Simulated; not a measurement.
# Th2C2, PBE: a self-consistent calculation at fixed positions

Program: an electronic-structure code (development build), plane waves with its own PAW datasets. The cell is strained, with displaced atoms. It was generated, and needn't be a real material.

## Input

Lengths are in Å, energies in eV and positions fractional. Keys for the starting density, mixing and convergence are left out.

```yaml
crystal:
  lattice:
    - [-2.91105, -0.073581, 2.882005]
    - [2.899217, 0.063514, 2.870172]
    - [0.137096, 5.711368, -0.010067]
  atoms:
    - { symbol: Th, position: [0.961105, 0.964164, 0.9866] }
    - { symbol: Th, position: [0.444707, 0.532372, 0.476927] }
    - { symbol: C, position: [0.963784, 0.0666, 0.463142] }
    - { symbol: C, position: [0.540394, 0.521958, 0.01404] }
kpoints:
  mp_grid: { grid: [5, 5, 3], shift: [0.5, 0.0, 0.5] }
magnetization:
  spin_polarized: false
scf:
  occupations: { method: fermi_dirac }
  lower_state_search: "off"
hamiltonian:
  pseudopotentials: { kind: paw }
  xc: pbe
basis:
  ecutwfc: 420
```

## Result

- Free energy: -26968.6213 eV per cell, -6742.1553 eV per atom (its zero depends on the PAW datasets)
- Energy extrapolated to zero smearing: -26968.6040 eV per cell
- Valence electrons: 32
- k-points at the start of the run: 38
- Spin: not polarised

Electrons near each atom are the smooth valence density's integral over a sphere (radii in Å: Th 1.40, C 1.06). The spheres may overlap, only waves up to 11 Å⁻¹ are summed, and the values aren't ionic charges.

| Atom | Electrons |
|---|---|
| Th 1 | 8.43 |
| Th 2 | 8.39 |
| C 3 | 3.42 |
| C 4 | 3.48 |

Long-wave Fourier components of the smooth valence density, as the integral over the cell of the density times exp(-iG·r), in electrons:

| h k l | d, Å | Re | Im |
|---|---|---|---|
| 0 0 1 | 5.707 | 0.15 | -1.70 |
| 1 0 0 | 4.094 | 0.19 | 0.96 |
| 0 1 0 | 4.078 | -0.26 | 1.77 |
| 1 0 -1 | 3.385 | 3.81 | 2.21 |
| 0 1 1 | 3.368 | 3.76 | 2.34 |
| 1 0 1 | 3.271 | 3.23 | 3.33 |
| 0 1 -1 | 3.270 | 3.83 | 0.89 |
| 1 -1 0 | 2.903 | 10.8 | 3.05 |
| 1 1 0 | 2.876 | 10.9 | 0.65 |
| 0 0 2 | 2.853 | 10.9 | 2.14 |
| 1 -1 -1 | 2.638 | 0.43 | -2.14 |
| 1 1 -1 | 2.572 | -0.14 | 1.16 |
| 1 1 1 | 2.565 | -0.49 | -0.33 |
| 1 -1 1 | 2.539 | 1.27 | -3.21 |

This state isn't known to be the ground state.
